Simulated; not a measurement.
# As4V2, PBE: a self-consistent calculation at fixed positions

Program: an electronic-structure code (development build), plane waves with its own PAW datasets. The cell is a known structure type with other elements put in, at an estimated volume. It was generated, and needn't be a real material.

## Input

Lengths are in Å, energies in eV and positions fractional. Keys for the starting density, mixing and convergence are left out.

```yaml
crystal:
  lattice:
    - [-3.0874505, 3.0874505, 2.69711534]
    - [3.0874505, -3.0874505, 2.69711534]
    - [3.0874505, 3.0874505, -2.69711534]
  atoms:
    - { symbol: As, position: [0.65156, 0.15156, 0.80312] }
    - { symbol: As, position: [0.15156, 0.34844, 0.5] }
    - { symbol: As, position: [0.34844, 0.84844, 0.19688] }
    - { symbol: As, position: [0.84844, 0.65156, 0.5] }
    - { symbol: V, position: [0.25, 0.25, 0.0] }
    - { symbol: V, position: [0.75, 0.75, 0.0] }
kpoints:
  mp_grid: { grid: [5, 5, 4], shift: [0.5, 0.5, 0.5] }
magnetization:
  spin_polarized: false
scf:
  occupations: { method: fermi_dirac }
  lower_state_search: "off"
hamiltonian:
  pseudopotentials: { kind: paw }
  xc: pbe
basis:
  ecutwfc: 420
```

## Result

- Free energy: -25250.8186 eV per cell, -4208.4698 eV per atom (its zero depends on the PAW datasets)
- Energy extrapolated to zero smearing: -25250.7315 eV per cell
- Valence electrons: 86
- k-points at the start of the run: 30
- Spin: not polarised

Electrons near each atom are the smooth valence density's integral over a sphere (radii in Å: As 1.40, V 1.40). The spheres may overlap, only waves up to 11 Å⁻¹ are summed, and the values aren't ionic charges.

| Atom | Electrons |
|---|---|
| As 1 | 14.01 |
| As 2 | 14.01 |
| As 3 | 14.01 |
| As 4 | 14.01 |
| V 5 | 12.22 |
| V 6 | 12.22 |

Long-wave Fourier components of the smooth valence density, as its integral over the cell times exp(-iG·r), in electrons:

| h k l | d, Å | Re | Im |
|---|---|---|---|
| 1 -1 0 | 4.366 | 4.29 | 0.00 |
| 0 0 1 | 4.366 | 4.28 | 0.00 |
| 1 -1 -1 | 3.087 | 3.65 | 0.00 |
| 1 -1 1 | 3.087 | 3.65 | 0.00 |
| 1 1 -1 | 2.697 | 21.9 | 0.00 |
| 0 1 1 | 2.458 | 26.6 | 0.00 |
| 1 -2 0 | 2.458 | -26.6 | 0.00 |
| 2 -1 -1 | 2.458 | -26.6 | 0.00 |
| 1 0 1 | 2.458 | -26.6 | 0.00 |
| 1 0 -2 | 2.458 | 26.6 | 0.00 |
| 1 -2 1 | 2.458 | 26.6 | 0.00 |
| 2 -1 0 | 2.458 | 26.6 | 0.00 |
| 0 1 -2 | 2.458 | -26.6 | 0.00 |
| 0 2 -1 | 2.295 | -24.1 | 0.00 |

This state isn't known to be the ground state.
